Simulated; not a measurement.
# Cl2, a composed functional: a self-consistent calculation at fixed positions

Program: an electronic-structure code (development build), plane waves with its own PAW datasets. The system is an isolated atom, molecule or cluster in a periodic box.

## Input

Lengths are in Å, energies in eV and positions fractional. Keys for the starting density, mixing and convergence are left out.

```yaml
crystal:
  lattice:
    - [12.756395, 0.0, 0.0]
    - [0.0, 12.756395, 0.0]
    - [0.0, 0.0, 12.756395]
  atoms:
    - { symbol: Cl, position: [0.5, 0.5, 0.423812481], spin: 1.0 }
    - { symbol: Cl, position: [0.5, 0.5, 0.576187519], spin: 1.0 }
kpoints:
  mp_grid: { grid: [1, 1, 1], shift: [0.0, 0.0, 0.0] }
magnetization:
  spin_polarized: true
scf:
  occupations: { method: fermi_dirac }
hamiltonian:
  pseudopotentials: { kind: paw }
  xc: { exchange: r2scan, correlation: pbe }
basis:
  ecutwfc: 500
```

## Result

- Free energy: -2167.1783 eV per cell, -1083.5891 eV per atom (its zero depends on the PAW datasets)
- Energy extrapolated to zero smearing: -2167.1783 eV per cell
- Valence electrons: 14
- k-points at the start of the run: 1
- Spin: collinear, with every site's spin moment under 0.01 μB

Electrons near each atom are the smooth valence density's integral over a sphere (radii in Å: Cl 1.28). The spheres may overlap, only waves up to 11 Å⁻¹ are summed, and the values aren't ionic charges.

| Atom | Electrons |
|---|---|
| Cl 1 | 6.31 |
| Cl 2 | 6.31 |

Long-wave Fourier components of the smooth valence density, as its integral over the cell times exp(-iG·r), in electrons:

| h k l | d, Å | Re | Im |
|---|---|---|---|
| 0 0 1 | 12.756 | -12.0 | 0.00 |
| 0 1 0 | 12.756 | -13.4 | 0.00 |
| 1 0 0 | 12.756 | -13.4 | 0.00 |
| 0 1 1 | 9.020 | 11.5 | 0.00 |
| 0 1 -1 | 9.020 | 11.5 | 0.00 |
| 1 0 1 | 9.020 | 11.5 | 0.00 |
| 1 0 -1 | 9.020 | 11.5 | 0.00 |
| 1 1 0 | 9.020 | 12.9 | 0.00 |
| 1 -1 0 | 9.020 | 12.9 | 0.00 |
| 1 1 1 | 7.365 | -11.0 | 0.00 |
| 1 1 -1 | 7.365 | -11.0 | 0.00 |
| 1 -1 1 | 7.365 | -11.0 | 0.00 |
| 1 -1 -1 | 7.365 | -11.0 | 0.00 |
| 0 0 2 | 6.378 | 6.94 | 0.00 |

This state isn't known to be the ground state.
